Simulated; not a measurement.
# Zn2Ca4N4, r2SCAN: a self-consistent calculation at fixed positions

Program: an electronic-structure code (development build), plane waves with its own PAW datasets. The cell is disordered. It was generated, and needn't be a real material.

## Input

Lengths are in Å, energies in eV and positions fractional. Keys for the starting density, mixing and convergence are left out.

```yaml
crystal:
  lattice:
    - [5.091023, 0.11504, 0.927267]
    - [-0.609012, 5.80224, 0.031149]
    - [-0.399607, -0.072839, 5.707239]
  atoms:
    - { symbol: Zn, position: [0.745095, 0.511054, 0.965823] }
    - { symbol: Zn, position: [0.302861, 0.648889, 0.881969] }
    - { symbol: Ca, position: [0.564265, 0.857467, 0.295907] }
    - { symbol: Ca, position: [0.489591, 0.343127, 0.394365] }
    - { symbol: Ca, position: [0.608904, 0.068375, 0.810622] }
    - { symbol: Ca, position: [0.029012, 0.59795, 0.344414] }
    - { symbol: "N", position: [0.251997, 0.310957, 0.039202] }
    - { symbol: "N", position: [0.066766, 0.054195, 0.94186] }
    - { symbol: "N", position: [0.997979, 0.801902, 0.724691] }
    - { symbol: "N", position: [0.672727, 0.679232, 0.65649] }
kpoints:
  mp_grid: { grid: [4, 3, 3], shift: [0.5, 0.0, 0.0] }
magnetization:
  spin_polarized: false
scf:
  occupations: { method: fermi_dirac, width: 0.0129 }
  lower_state_search: "off"
hamiltonian:
  pseudopotentials: { kind: paw }
  xc: r2scan
basis:
  ecutwfc: 500
```

## Result

- Free energy: -15469.0015 eV per cell, -1546.9002 eV per atom (its zero depends on the PAW datasets)
- Energy extrapolated to zero smearing: -15469.0011 eV per cell
- Valence electrons: 84
- k-points at the start of the run: 18
- Spin: not polarised

Electrons near each atom are the smooth valence density's integral over a sphere (radii in Å: Zn 1.40, Ca 1.40, N 1.02). The spheres may overlap, only waves up to 11 Å⁻¹ are summed, and the values aren't ionic charges.

| Atom | Electrons |
|---|---|
| Zn 1 | 11.43 |
| Zn 2 | 11.45 |
| Ca 3 | 8.63 |
| Ca 4 | 8.66 |
| Ca 5 | 8.58 |
| Ca 6 | 8.64 |
| N 7 | 4.59 |
| N 8 | 4.42 |
| N 9 | 4.56 |
| N 10 | 4.75 |

Long-wave Fourier components of the smooth valence density, as the integral over the cell of the density times exp(-iG·r), in electrons:

| h k l | d, Å | Re | Im |
|---|---|---|---|
| 0 1 0 | 5.816 | -13.7 | 12.9 |
| 0 0 1 | 5.687 | 13.6 | 6.16 |
| 1 0 0 | 5.128 | -10.7 | 4.49 |
| 0 1 1 | 4.084 | -8.82 | 3.00 |
| 0 1 -1 | 4.048 | 1.51 | -6.27 |
| 1 0 1 | 4.036 | 0.60 | -1.75 |
| 1 -1 0 | 4.009 | -1.69 | -4.13 |
| 1 1 0 | 3.702 | -3.15 | 5.92 |
| 1 0 -1 | 3.616 | 4.30 | -4.05 |
| 1 -1 1 | 3.408 | -0.32 | 2.19 |
| 1 1 1 | 3.231 | 5.93 | 0.58 |
| 1 -1 -1 | 3.160 | 0.41 | 2.47 |
| 1 1 -1 | 2.989 | 6.89 | -20.0 |
| 0 2 0 | 2.908 | 3.43 | -8.53 |

This state isn't known to be the ground state.
